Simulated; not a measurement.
# F8Sc2Li2, r2SCAN: a self-consistent calculation at fixed positions

Program: an electronic-structure code (development build), plane waves with its own PAW datasets. The cell matches entry 1535796 of the Crystallography Open Database, at 1.024 times its volume per atom.

## Input

Lengths are in Å, energies in eV and positions fractional. Keys for the starting density, mixing and convergence are left out.

```yaml
crystal:
  lattice:
    - [0.0, 5.020481, 0.0]
    - [5.020481, 0.0, 0.0]
    - [2.51024, 2.51024, -5.077836]
  atoms:
    - { symbol: F, position: [0.119, 0.3324, 0.914] }
    - { symbol: F, position: [0.8324, 0.967, 0.414] }
    - { symbol: F, position: [0.467, 0.7536, 0.914] }
    - { symbol: F, position: [0.2536, 0.619, 0.414] }
    - { symbol: F, position: [0.881, 0.6676, 0.086] }
    - { symbol: F, position: [0.1676, 0.033, 0.586] }
    - { symbol: F, position: [0.533, 0.2464, 0.086] }
    - { symbol: F, position: [0.7464, 0.381, 0.586] }
    - { symbol: Sc, position: [0.875, 0.625, 0.75] }
    - { symbol: Sc, position: [0.125, 0.375, 0.25] }
    - { symbol: Li, position: [0.375, 0.125, 0.75] }
    - { symbol: Li, position: [0.625, 0.875, 0.25] }
kpoints:
  mp_grid: { grid: [4, 4, 4], shift: [0.0, 0.0, 0.5] }
magnetization:
  spin_polarized: false
scf:
  occupations: { method: methfessel_paxton, width: 0.1639 }
  lower_state_search: "off"
hamiltonian:
  pseudopotentials: { kind: paw }
  xc: r2scan
basis:
  ecutwfc: 500
```

## Result

- Free energy: -11193.1313 eV per cell, -932.7609 eV per atom (its zero depends on the PAW datasets)
- Energy extrapolated to zero smearing: -11193.1313 eV per cell
- Valence electrons: 84
- k-points at the start of the run: 12
- Spin: not polarised

Electrons near each atom are the smooth valence density's integral over a sphere (radii in Å: F 0.96, Sc 1.40, Li 1.40). The spheres may overlap, only waves up to 11 Å⁻¹ are summed, and the values aren't ionic charges.

| Atom | Electrons |
|---|---|
| F 1 | 6.78 |
| F 2 | 6.78 |
| F 3 | 6.78 |
| F 4 | 6.78 |
| F 5 | 6.78 |
| F 6 | 6.78 |
| F 7 | 6.78 |
| F 8 | 6.78 |
| Sc 9 | 9.67 |
| Sc 10 | 9.67 |
| Li 11 | 3.82 |
| Li 12 | 3.82 |

Long-wave Fourier components of the smooth valence density, as its integral over the cell times exp(-iG·r), in electrons:

| h k l | d, Å | Re | Im |
|---|---|---|---|
| 0 1 1 | 4.501 | -11.0 | 0.00 |
| 1 0 1 | 4.501 | -11.0 | 0.00 |
| 0 1 0 | 4.501 | -11.0 | 0.00 |
| 1 0 0 | 4.501 | 11.0 | 0.00 |
| 1 1 0 | 2.909 | -13.2 | 0.00 |
| 1 1 2 | 2.909 | 13.2 | 0.00 |
| 1 -1 1 | 2.909 | 13.2 | 0.00 |
| 1 -1 -1 | 2.909 | -13.2 | 0.00 |
| 0 1 -1 | 2.807 | -5.02 | 0.00 |
| 1 0 -1 | 2.807 | -5.02 | 0.00 |
| 0 1 2 | 2.807 | -5.02 | 0.00 |
| 1 0 2 | 2.807 | 5.02 | 0.00 |
| 0 0 2 | 2.539 | 4.68 | 0.00 |
| 0 2 1 | 2.510 | -14.9 | 0.00 |

This state isn't known to be the ground state.
